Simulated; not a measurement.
# F6RhCs2, HSE06: a self-consistent calculation at fixed positions

Program: an electronic-structure code (development build), plane waves with its own PAW datasets. The cell is a known structure type with other elements put in, at an estimated volume. It was generated, and needn't be a real material. It carries a charge of -1 e.

## Input

Lengths are in Å, energies in eV and positions fractional. Keys for the starting density, mixing and convergence are left out.

```yaml
crystal:
  lattice:
    - [0.0, 4.547583, 4.547583]
    - [4.547583, 0.0, 4.547583]
    - [4.547583, 4.547583, 0.0]
  atoms:
    - { symbol: F, position: [0.79, 0.21, 0.21] }
    - { symbol: F, position: [0.21, 0.79, 0.21] }
    - { symbol: F, position: [0.21, 0.79, 0.79] }
    - { symbol: F, position: [0.79, 0.21, 0.79] }
    - { symbol: F, position: [0.21, 0.21, 0.79] }
    - { symbol: F, position: [0.79, 0.79, 0.21] }
    - { symbol: Rh, position: [0.0, 0.0, 0.0] }
    - { symbol: Cs, position: [0.25, 0.25, 0.25] }
    - { symbol: Cs, position: [0.75, 0.75, 0.75] }
kpoints:
  mp_grid: { grid: [2, 2, 2], shift: [0, 0, 0] }
magnetization:
  spin_polarized: false
scf:
  occupations: { method: fermi_dirac, width: 0.0133 }
hamiltonian:
  pseudopotentials: { kind: paw }
  xc: hse06
total_charge: -1
basis:
  ecutwfc: 420
```

## Result

The hybrid ran on the mesh above. Its free energy and density were then corrected to a 4×4×4 mesh, by adding the change that a PBE run showed between the two meshes.

- Free energy: -22605.4862 eV per cell, -2511.7207 eV per atom (its zero depends on the PAW datasets)
- Valence electrons: 78
- k-points at the start of the run: 3
- Spin: not polarised

Electrons near each atom are the smooth valence density's integral over a sphere (radii in Å: F 0.96, Rh 1.40, Cs 1.40). The spheres may overlap, only waves up to 11 Å⁻¹ are summed, and the values aren't ionic charges.

| Atom | Electrons |
|---|---|
| F 1 | 6.78 |
| F 2 | 6.78 |
| F 3 | 6.78 |
| F 4 | 6.78 |
| F 5 | 6.78 |
| F 6 | 6.78 |
| Rh 7 | 17.33 |
| Cs 8 | 6.72 |
| Cs 9 | 6.72 |

Long-wave Fourier components of the smooth valence density, as the integral over the cell of the density times exp(-iG·r), in electrons:

| h k l | d, Å | Re | Im |
|---|---|---|---|
| 0 0 1 | 5.251 | 24.0 | 0.00 |
| 0 1 0 | 5.251 | 24.0 | 0.00 |
| 1 0 0 | 5.251 | 24.0 | 0.00 |
| 1 1 1 | 5.251 | 24.0 | 0.00 |
| 0 1 1 | 4.548 | 17.2 | 0.00 |
| 1 0 1 | 4.548 | 17.2 | 0.00 |
| 1 1 0 | 4.548 | 17.2 | 0.00 |
| 0 1 -1 | 3.216 | 9.27 | 0.00 |
| 1 0 -1 | 3.216 | 9.27 | 0.00 |
| 1 1 2 | 3.216 | 9.27 | 0.00 |
| 1 -1 0 | 3.216 | 9.27 | 0.00 |
| 1 2 1 | 3.216 | 9.27 | 0.00 |
| 2 1 1 | 3.216 | 9.27 | 0.00 |
| 0 1 2 | 2.742 | 7.77 | 0.00 |

This state isn't known to be the ground state.
